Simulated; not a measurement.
# EuF3Rb, LDA +U with spin-orbit coupling: a self-consistent calculation at fixed positions

Program: an electronic-structure code (development build), plane waves with its own PAW datasets. The cell is a known structure type with other elements put in, at an estimated volume, with no exact symmetry. It was generated, and needn't be a real material.

## Input

Lengths are in Å, energies in eV and positions fractional. Keys for the starting density, mixing and convergence are left out.

```yaml
crystal:
  lattice:
    - [4.8955115, 0.0, 0.0]
    - [0.0, 4.8955115, 0.0]
    - [0.0, 0.0, 4.8955115]
  atoms:
    - { symbol: Eu, position: [0.99581152, 0.99653538, 0.995605886] }
    - { symbol: F, position: [0.507082943, 0.980710432, 0.004413851] }
    - { symbol: F, position: [0.996077874, 0.50834251, 0.992284383] }
    - { symbol: F, position: [0.986898808, 0.009833802, 0.489493903] }
    - { symbol: Rb, position: [0.483765442, 0.513637304, 0.507466798] }
kpoints:
  mp_grid: { grid: [4, 4, 4], shift: [0.5, 0.5, 0.5] }
magnetization:
  noncollinear: true
  spin_orbit: true
scf:
  occupations: { method: fermi_dirac, width: 0.0313 }
hamiltonian:
  pseudopotentials: { kind: paw_fr }
  xc: lda
  hubbard:
    projectors: all-electron-ortho-atomic
    sites: [{ species: Eu, l: f, u_eff: 7.42 }]
basis:
  ecutwfc: 420
```

## Result

- Free energy: -14127.2432 eV per cell, -2825.4486 eV per atom (its zero depends on the PAW datasets)
- Energy extrapolated to zero smearing: -14127.2210 eV per cell
- Valence electrons: 47
- k-points at the start of the run: 32
- Spin: spinor wavefunctions, with every site's spin moment under 0.01 μB

Electrons near each atom are the smooth valence density's integral over a sphere (radii in Å: Eu 1.40, F 0.96, Rb 1.40). The spheres may overlap, only waves up to 11 Å⁻¹ are summed, and the values aren't ionic charges.

| Atom | Electrons |
|---|---|
| Eu 1 | 14.61 |
| F 2 | 6.65 |
| F 3 | 6.65 |
| F 4 | 6.65 |
| Rb 5 | 7.42 |

Eigenvalues of the Hubbard occupation matrices (spin and orbital together):

- Eu 1 4f: 0.00 0.00 0.00 0.00 0.00 0.00 0.27 0.27 1.00 1.00 1.00 1.00 1.00 1.00

Long-wave Fourier components of the smooth valence density, as its integral over the cell times exp(-iG·r), in electrons:

| h k l | d, Å | Re | Im |
|---|---|---|---|
| 0 0 1 | 4.896 | 13.2 | 0.36 |
| 0 1 0 | 4.896 | 13.2 | 1.56 |
| 1 0 0 | 4.896 | 13.2 | 0.69 |
| 0 1 1 | 3.462 | 9.66 | 0.44 |
| 0 1 -1 | 3.462 | 9.75 | 1.98 |
| 1 0 1 | 3.462 | 9.79 | 0.84 |
| 1 0 -1 | 3.462 | 9.69 | 0.57 |
| 1 1 0 | 3.462 | 9.75 | 0.43 |
| 1 -1 0 | 3.462 | 9.70 | 2.33 |
| 1 1 1 | 2.826 | -10.6 | -0.02 |
| 1 1 -1 | 2.826 | -10.6 | 0.03 |
| 1 -1 1 | 2.826 | -10.3 | -1.00 |
| 1 -1 -1 | 2.826 | -10.5 | -0.94 |
| 0 0 2 | 2.448 | 25.3 | 1.00 |

A later search on this cell and these settings reached a state 1444 meV per atom lower, so the state above isn't the ground state.
